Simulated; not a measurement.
# ScSi2, r2SCAN: a self-consistent calculation at fixed positions

Program: an electronic-structure code (development build), plane waves with its own PAW datasets. The cell matches entry 1538810 of the Crystallography Open Database, at 1.029 times its volume per atom.

## Input

Lengths are in Å, energies in eV and positions fractional. Keys for the starting density, mixing and convergence are left out.

```yaml
crystal:
  lattice:
    - [3.69467044, 0.0, 0.0]
    - [-1.84733522, 3.19967546, 0.0]
    - [0.0, 0.0, 3.90665973]
  atoms:
    - { symbol: Sc, position: [0.0, 0.0, 0.0] }
    - { symbol: Si, position: [0.3333, 0.6667, 0.5] }
    - { symbol: Si, position: [0.6666, 0.3333, 0.5] }
kpoints:
  mp_grid: { grid: [6, 6, 5], shift: [0.0, 0.0, 0.5] }
magnetization:
  spin_polarized: false
scf:
  occupations: { method: fermi_dirac, width: 0.0271 }
  lower_state_search: "off"
hamiltonian:
  pseudopotentials: { kind: paw }
  xc: r2scan
basis:
  ecutwfc: 500
```

## Result

- Free energy: -3419.2902 eV per cell, -1139.7634 eV per atom (its zero depends on the PAW datasets)
- Energy extrapolated to zero smearing: -3419.2881 eV per cell
- Valence electrons: 19
- k-points at the start of the run: 39
- Spin: not polarised

Electrons near each atom are the smooth valence density's integral over a sphere (radii in Å: Sc 1.40, Si 1.40). The spheres may overlap, only waves up to 11 Å⁻¹ are summed, and the values aren't ionic charges.

| Atom | Electrons |
|---|---|
| Sc 1 | 9.64 |
| Si 2 | 4.21 |
| Si 3 | 4.21 |

Long-wave Fourier components of the smooth valence density, as its integral over the cell times exp(-iG·r), in electrons:

| h k l | d, Å | Re | Im |
|---|---|---|---|
| 0 0 1 | 3.907 | 3.79 | 0.00 |
| 1 0 0 | 3.200 | 5.34 | 0.00 |
| 1 -1 0 | 3.200 | 5.34 | 0.00 |
| 0 1 0 | 3.200 | 5.34 | 0.00 |
| 1 0 1 | 2.475 | 5.78 | 0.00 |
| 1 0 -1 | 2.475 | 5.78 | 0.00 |
| 1 -1 1 | 2.475 | 5.78 | 0.00 |
| 1 -1 -1 | 2.475 | 5.78 | 0.00 |
| 0 1 1 | 2.475 | 5.78 | 0.00 |
| 0 1 -1 | 2.475 | 5.78 | 0.00 |
| 0 0 2 | 1.953 | 3.94 | 0.00 |
| 2 -1 0 | 1.847 | 3.39 | 0.00 |
| 1 1 0 | 1.847 | 3.39 | 0.00 |
| 1 -2 0 | 1.847 | 3.39 | 0.00 |

This state isn't known to be the ground state.
